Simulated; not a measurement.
# Ho2Si4C4, a composed functional: a self-consistent calculation at fixed positions

Program: an electronic-structure code (development build), plane waves with its own PAW datasets. The cell is a known structure type with other elements put in, at an estimated volume. It was generated, and needn't be a real material.

## Input

Lengths are in Å, energies in eV and positions fractional. Keys for the starting density, mixing and convergence are left out.

```yaml
crystal:
  lattice:
    - [5.828001, 0.0, 0.0]
    - [0.0, 5.828001, 0.0]
    - [0.0, 0.0, 3.858239]
  atoms:
    - { symbol: Ho, position: [0.0, 0.0, 0.0] }
    - { symbol: Ho, position: [0.5, 0.5, 0.0] }
    - { symbol: Si, position: [0.3626, 0.8626, 0.5] }
    - { symbol: Si, position: [0.1374, 0.3626, 0.5] }
    - { symbol: Si, position: [0.6374, 0.1374, 0.5] }
    - { symbol: Si, position: [0.8626, 0.6374, 0.5] }
    - { symbol: C, position: [0.162, 0.662, 0.5] }
    - { symbol: C, position: [0.338, 0.162, 0.5] }
    - { symbol: C, position: [0.838, 0.338, 0.5] }
    - { symbol: C, position: [0.662, 0.838, 0.5] }
kpoints:
  mp_grid: { grid: [3, 3, 5], shift: [0.5, 0.5, 0.5] }
magnetization:
  spin_polarized: false
scf:
  occupations: { method: fermi_dirac }
hamiltonian:
  pseudopotentials: { kind: paw }
  xc: { exchange: r2scan, correlation: pbe }
total_charge: 2
basis:
  ecutwfc: 500
```

## Result

- Free energy: -26239.4114 eV per cell, -2623.9411 eV per atom (its zero depends on the PAW datasets)
- Energy extrapolated to zero smearing: -26239.0243 eV per cell
- Valence electrons: 72
- k-points at the start of the run: 23 (the crystal's symmetry wasn't imposed)
- Spin: not polarised

Electrons near each atom are the smooth valence density's integral over a sphere (radii in Å: Ho 1.40, Si 1.40, C 1.06). The spheres may overlap, only waves up to 11 Å⁻¹ are summed, and the values aren't ionic charges.

| Atom | Electrons |
|---|---|
| Ho 1 | 18.82 |
| Ho 2 | 18.82 |
| Si 3 | 5.13 |
| Si 4 | 5.13 |
| Si 5 | 5.13 |
| Si 6 | 5.13 |
| C 7 | 4.39 |
| C 8 | 4.38 |
| C 9 | 4.39 |
| C 10 | 4.38 |

Long-wave Fourier components of the smooth valence density, as its integral over the cell times exp(-iG·r), in electrons:

| h k l | d, Å | Re | Im |
|---|---|---|---|
| 1 1 0 | 4.121 | 25.4 | 0.00 |
| 1 -1 0 | 4.121 | 25.4 | 0.00 |
| 0 0 1 | 3.858 | 12.3 | 0.00 |
| 0 2 0 | 2.914 | 21.4 | 0.00 |
| 2 0 0 | 2.914 | 21.4 | 0.00 |
| 1 1 1 | 2.817 | 30.0 | 0.00 |
| 1 1 -1 | 2.817 | 30.0 | 0.00 |
| 1 -1 1 | 2.817 | 30.0 | 0.00 |
| 1 -1 -1 | 2.817 | 30.0 | 0.00 |
| 1 2 0 | 2.606 | -4.65 | 0.00 |
| 1 -2 0 | 2.606 | 4.66 | 0.00 |
| 2 1 0 | 2.606 | 4.65 | 0.00 |
| 2 -1 0 | 2.606 | -4.66 | 0.00 |
| 0 2 1 | 2.325 | 25.5 | 0.00 |

This state isn't known to be the ground state.
